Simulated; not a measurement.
# C4S4Ag4Hg4, r2SCAN: a self-consistent calculation at fixed positions

Program: an electronic-structure code (development build), plane waves with its own PAW datasets. The cell is a known structure type with other elements put in, at an estimated volume. It was generated, and needn't be a real material.

## Input

Lengths are in Å, energies in eV and positions fractional. Keys for the starting density, mixing and convergence are left out.

```yaml
crystal:
  lattice:
    - [6.275138, 0.0, 0.0]
    - [0.0, 6.857975, 0.0]
    - [0.0, 0.0, 7.517446]
  atoms:
    - { symbol: C, position: [0.99488, 0.38662, 0.64986] }
    - { symbol: C, position: [0.50512, 0.61338, 0.14986] }
    - { symbol: C, position: [0.49488, 0.11338, 0.35014] }
    - { symbol: C, position: [0.00512, 0.88662, 0.85014] }
    - { symbol: S, position: [0.9988, 0.3587, 0.1524] }
    - { symbol: S, position: [0.5012, 0.6413, 0.6524] }
    - { symbol: S, position: [0.4988, 0.1413, 0.8476] }
    - { symbol: S, position: [0.0012, 0.8587, 0.3476] }
    - { symbol: Ag, position: [0.9068, 0.173, 0.4015] }
    - { symbol: Ag, position: [0.5932, 0.827, 0.9015] }
    - { symbol: Ag, position: [0.4068, 0.327, 0.5985] }
    - { symbol: Ag, position: [0.0932, 0.673, 0.0985] }
    - { symbol: Hg, position: [0.25048, 0.23446, 0.0111] }
    - { symbol: Hg, position: [0.24952, 0.76554, 0.5111] }
    - { symbol: Hg, position: [0.75048, 0.26554, 0.9889] }
    - { symbol: Hg, position: [0.74952, 0.73446, 0.4889] }
kpoints:
  mp_grid: { grid: [3, 3, 3], shift: [0.0, 0.0, 0.0] }
magnetization:
  spin_polarized: false
scf:
  occupations: { method: fermi_dirac, width: 0.0411 }
  lower_state_search: "off"
hamiltonian:
  pseudopotentials: { kind: paw }
  xc: r2scan
basis:
  ecutwfc: 500
```

## Result

- Free energy: -90322.7236 eV per cell, -5645.1702 eV per atom (its zero depends on the PAW datasets)
- Energy extrapolated to zero smearing: -90322.6876 eV per cell
- Valence electrons: 196
- k-points at the start of the run: 8
- Spin: not polarised

Electrons near each atom are the smooth valence density's integral over a sphere (radii in Å: C 1.06, S 1.32, Ag 1.40, Hg 1.40). The spheres may overlap, only waves up to 11 Å⁻¹ are summed, and the values aren't ionic charges.

| Atom | Electrons |
|---|---|
| C 1 | 3.05 |
| C 2 | 3.05 |
| C 3 | 3.05 |
| C 4 | 3.05 |
| S 5 | 6.29 |
| S 6 | 6.29 |
| S 7 | 6.29 |
| S 8 | 6.29 |
| Ag 9 | 18.20 |
| Ag 10 | 18.20 |
| Ag 11 | 18.20 |
| Ag 12 | 18.20 |
| Hg 13 | 19.17 |
| Hg 14 | 19.17 |
| Hg 15 | 19.17 |
| Hg 16 | 19.17 |

Long-wave Fourier components of the smooth valence density, as its integral over the cell times exp(-iG·r), in electrons:

| h k l | d, Å | Re | Im |
|---|---|---|---|
| 0 1 1 | 5.066 | 0.00 | -22.0 |
| 0 1 -1 | 5.066 | 0.00 | -22.0 |
| 1 0 1 | 4.817 | 0.00 | -34.5 |
| 1 0 -1 | 4.817 | 0.00 | 34.5 |
| 1 1 0 | 4.630 | 0.00 | 9.53 |
| 1 -1 0 | 4.630 | 0.00 | 9.53 |
| 1 1 1 | 3.942 | -19.0 | -12.5 |
| 1 1 -1 | 3.942 | -19.0 | 12.5 |
| 1 -1 1 | 3.942 | -19.0 | 12.5 |
| 1 -1 -1 | 3.942 | -19.0 | -12.5 |
| 0 0 2 | 3.759 | 68.1 | 0.00 |
| 0 2 0 | 3.429 | -86.1 | 0.00 |
| 0 1 2 | 3.296 | 0.00 | 37.1 |
| 0 1 -2 | 3.296 | 0.00 | -37.1 |

This state isn't known to be the ground state.
